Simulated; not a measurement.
# TbB2Rh3, r2SCAN: a self-consistent calculation at fixed positions

Program: an electronic-structure code (development build), plane waves with its own PAW datasets. The cell is a slab in vacuum. It was generated, and needn't be a real material.

## Input

Lengths are in Å, energies in eV and positions fractional. Keys for the starting density, mixing and convergence are left out.

```yaml
crystal:
  lattice:
    - [5.451924, 0.0, 0.0]
    - [-0.001804, 3.190409, 0.0]
    - [0.0, 0.0, 19.86692635]
  atoms:
    - { symbol: Tb, position: [0.436482, 0.982324, 0.57197264] }
    - { symbol: B, position: [0.946334, 0.022984, 0.4891236] }
    - { symbol: B, position: [0.443576, 0.036569, 0.42784676] }
    - { symbol: Rh, position: [0.165812, 0.527746, 0.45064291] }
    - { symbol: Rh, position: [0.911522, 0.535215, 0.57215324] }
    - { symbol: Rh, position: [0.660935, 0.489061, 0.45978451] }
kpoints:
  mp_grid: { grid: [4, 6, 1], shift: [0.0, 0.5, 0.0] }
magnetization:
  spin_polarized: false
scf:
  occupations: { method: fermi_dirac }
hamiltonian:
  pseudopotentials: { kind: paw }
  xc: r2scan
efield:
  axis: 3
  dipole_correction: true
basis:
  ecutwfc: 500
```

## Result

- Free energy: -29509.6407 eV per cell, -4918.2734 eV per atom (its zero depends on the PAW datasets)
- Energy extrapolated to zero smearing: -29509.5294 eV per cell
- Valence electrons: 76
- k-points at the start of the run: 12
- Spin: not polarised

Electrons near each atom are the smooth valence density's integral over a sphere (radii in Å: Tb 1.40, B 1.15, Rh 1.40). The spheres may overlap, only waves up to 11 Å⁻¹ are summed, and the values aren't ionic charges.

| Atom | Electrons |
|---|---|
| Tb 1 | 16.82 |
| B 2 | 2.86 |
| B 3 | 2.81 |
| Rh 4 | 16.48 |
| Rh 5 | 16.24 |
| Rh 6 | 16.63 |

Long-wave Fourier components of the smooth valence density, as its integral over the cell times exp(-iG·r), in electrons:

| h k l | d, Å | Re | Im |
|---|---|---|---|
| 0 0 1 | 19.867 | -69.8 | 4.68 |
| 0 0 2 | 9.934 | 53.0 | -6.98 |
| 0 0 3 | 6.622 | -30.2 | 5.59 |
| 1 0 0 | 5.452 | -2.40 | 1.41 |
| 1 0 1 | 5.258 | 0.29 | -1.81 |
| 1 0 -1 | 5.258 | 3.90 | -1.15 |
| 0 0 4 | 4.967 | 6.90 | -0.68 |
| 1 0 2 | 4.779 | 1.78 | 2.33 |
| 1 0 -2 | 4.779 | -4.37 | 1.03 |
| 1 0 3 | 4.209 | -3.23 | -2.86 |
| 1 0 -3 | 4.209 | 3.72 | -1.10 |
| 0 0 5 | 3.973 | 12.2 | -6.40 |
| 1 0 4 | 3.672 | 3.73 | 3.22 |
| 1 0 -4 | 3.672 | -2.25 | 1.39 |

This state isn't known to be the ground state.
